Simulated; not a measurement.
# Se6Cu6, a composed functional: a self-consistent calculation at fixed positions

Program: an electronic-structure code (development build), plane waves with its own PAW datasets. The cell matches entry 2106766 of the Crystallography Open Database, at 1.016 times its volume per atom.

## Input

Lengths are in Å, energies in eV and positions fractional. Keys for the starting density, mixing and convergence are left out.

```yaml
crystal:
  lattice:
    - [3.7975541, 0.0, 0.0]
    - [-1.89877705, 3.28877433, 0.0]
    - [0.0, 0.0, 15.99033633]
  atoms:
    - { symbol: Se, position: [0.0, 0.0, 0.0726] }
    - { symbol: Se, position: [0.0, 0.0, 0.5726] }
    - { symbol: Se, position: [0.0, 0.0, 0.4274] }
    - { symbol: Se, position: [0.0, 0.0, 0.9274] }
    - { symbol: Se, position: [0.3333, 0.6667, 0.25] }
    - { symbol: Se, position: [0.6666, 0.3333, 0.75] }
    - { symbol: Cu, position: [0.3333, 0.6667, 0.75] }
    - { symbol: Cu, position: [0.6666, 0.3333, 0.25] }
    - { symbol: Cu, position: [0.3333, 0.6667, 0.1057] }
    - { symbol: Cu, position: [0.6666, 0.3333, 0.6057] }
    - { symbol: Cu, position: [0.3333, 0.6667, 0.3943] }
    - { symbol: Cu, position: [0.6667, 0.3334, 0.8943] }
kpoints:
  mp_grid: { grid: [6, 6, 2], shift: [0.0, 0.0, 0.5] }
magnetization:
  spin_polarized: false
scf:
  occupations: { method: cold, width: 0.0163 }
  lower_state_search: "off"
hamiltonian:
  pseudopotentials: { kind: paw }
  xc: { exchange: b88, correlation: pbe }
basis:
  ecutwfc: 420
```

## Result

- Free energy: -72683.6437 eV per cell, -6056.9703 eV per atom (its zero depends on the PAW datasets)
- Energy extrapolated to zero smearing: -72683.6434 eV per cell
- Valence electrons: 210
- k-points at the start of the run: 36
- Spin: not polarised

Electrons near each atom are the smooth valence density's integral over a sphere (radii in Å: Se 1.40, Cu 1.40). The spheres may overlap, only waves up to 11 Å⁻¹ are summed, and the values aren't ionic charges.

| Atom | Electrons |
|---|---|
| Se 1 | 15.40 |
| Se 2 | 15.40 |
| Se 3 | 15.40 |
| Se 4 | 15.40 |
| Se 5 | 15.70 |
| Se 6 | 15.70 |
| Cu 7 | 19.13 |
| Cu 8 | 19.13 |
| Cu 9 | 19.14 |
| Cu 10 | 19.14 |
| Cu 11 | 19.14 |
| Cu 12 | 19.14 |

Long-wave Fourier components of the smooth valence density, as its integral over the cell times exp(-iG·r), in electrons:

| h k l | d, Å | Re | Im |
|---|---|---|---|
| 0 0 2 | 7.995 | -12.2 | 0.00 |
| 0 0 4 | 3.998 | -12.3 | 0.00 |
| 1 0 0 | 3.289 | -11.2 | -0.01 |
| 1 -1 0 | 3.289 | -11.2 | -0.02 |
| 0 1 0 | 3.289 | -11.2 | 0.00 |
| 1 0 1 | 3.221 | -25.7 | 0.00 |
| 1 0 -1 | 3.221 | 25.7 | 0.01 |
| 1 -1 1 | 3.221 | 25.7 | 0.01 |
| 1 -1 -1 | 3.221 | -25.7 | -0.01 |
| 0 1 1 | 3.221 | 25.7 | 0.00 |
| 0 1 -1 | 3.221 | -25.7 | 0.01 |
| 1 0 2 | 3.042 | 45.3 | 0.01 |
| 1 0 -2 | 3.042 | 45.4 | 0.00 |
| 1 -1 2 | 3.042 | 45.3 | 0.01 |

This state isn't known to be the ground state.
